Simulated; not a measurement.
# CaTl3, a composed functional: a self-consistent calculation at fixed positions

Program: an electronic-structure code (development build), plane waves with its own PAW datasets. The cell is a known structure type with other elements put in, at an estimated volume. It was generated, and needn't be a real material.

## Input

Lengths are in Å, energies in eV and positions fractional. Keys for the starting density, mixing and convergence are left out.

```yaml
crystal:
  lattice:
    - [4.84117, 0.0, 0.0]
    - [0.0, 4.84117, 0.0]
    - [0.0, 0.0, 4.84117]
  atoms:
    - { symbol: Ca, position: [0.0, 0.0, 0.0] }
    - { symbol: Tl, position: [0.0, 0.5, 0.5] }
    - { symbol: Tl, position: [0.5, 0.0, 0.5] }
    - { symbol: Tl, position: [0.5, 0.5, 0.0] }
kpoints:
  mp_grid: { grid: [2, 2, 2], shift: [0, 0, 0] }
magnetization:
  spin_polarized: false
scf:
  occupations: { method: fermi_dirac, width: 0.1096 }
hamiltonian:
  pseudopotentials: { kind: paw }
  xc:
    exchange: hjs_pbesol
    correlation: pbesol
    exx: { coeff: 0.298, omega: 0.294 }
basis:
  ecutwfc: 420
```

## Result

The hybrid ran on the mesh above. Its free energy and density were then corrected to a 4×4×4 mesh, by adding the change that a PBEsol run showed between the two meshes.

- Free energy: -35839.2783 eV per cell, -8959.8196 eV per atom (its zero depends on the PAW datasets)
- Valence electrons: 49
- k-points at the start of the run: 4
- Spin: not polarised

Electrons near each atom are the smooth valence density's integral over a sphere (radii in Å: Ca 1.40, Tl 1.40). The spheres may overlap, only waves up to 11 Å⁻¹ are summed, and the values aren't ionic charges.

| Atom | Electrons |
|---|---|
| Ca 1 | 8.35 |
| Tl 2 | 11.28 |
| Tl 3 | 11.28 |
| Tl 4 | 11.28 |

Long-wave Fourier components of the smooth valence density, as its integral over the cell times exp(-iG·r), in electrons:

| h k l | d, Å | Re | Im |
|---|---|---|---|
| 0 0 1 | 4.841 | -2.42 | 0.00 |
| 0 1 0 | 4.841 | -2.42 | 0.00 |
| 1 0 0 | 4.841 | -2.42 | 0.00 |
| 0 1 1 | 3.423 | -1.81 | 0.00 |
| 0 1 -1 | 3.423 | -1.81 | 0.00 |
| 1 0 1 | 3.423 | -1.81 | 0.00 |
| 1 0 -1 | 3.423 | -1.81 | 0.00 |
| 1 1 0 | 3.423 | -1.81 | 0.00 |
| 1 -1 0 | 3.423 | -1.81 | 0.00 |
| 1 1 1 | 2.795 | 24.3 | 0.00 |
| 1 1 -1 | 2.795 | 24.3 | 0.00 |
| 1 -1 1 | 2.795 | 24.3 | 0.00 |
| 1 -1 -1 | 2.795 | 24.3 | 0.00 |
| 0 0 2 | 2.421 | 20.3 | 0.00 |

This state isn't known to be the ground state.
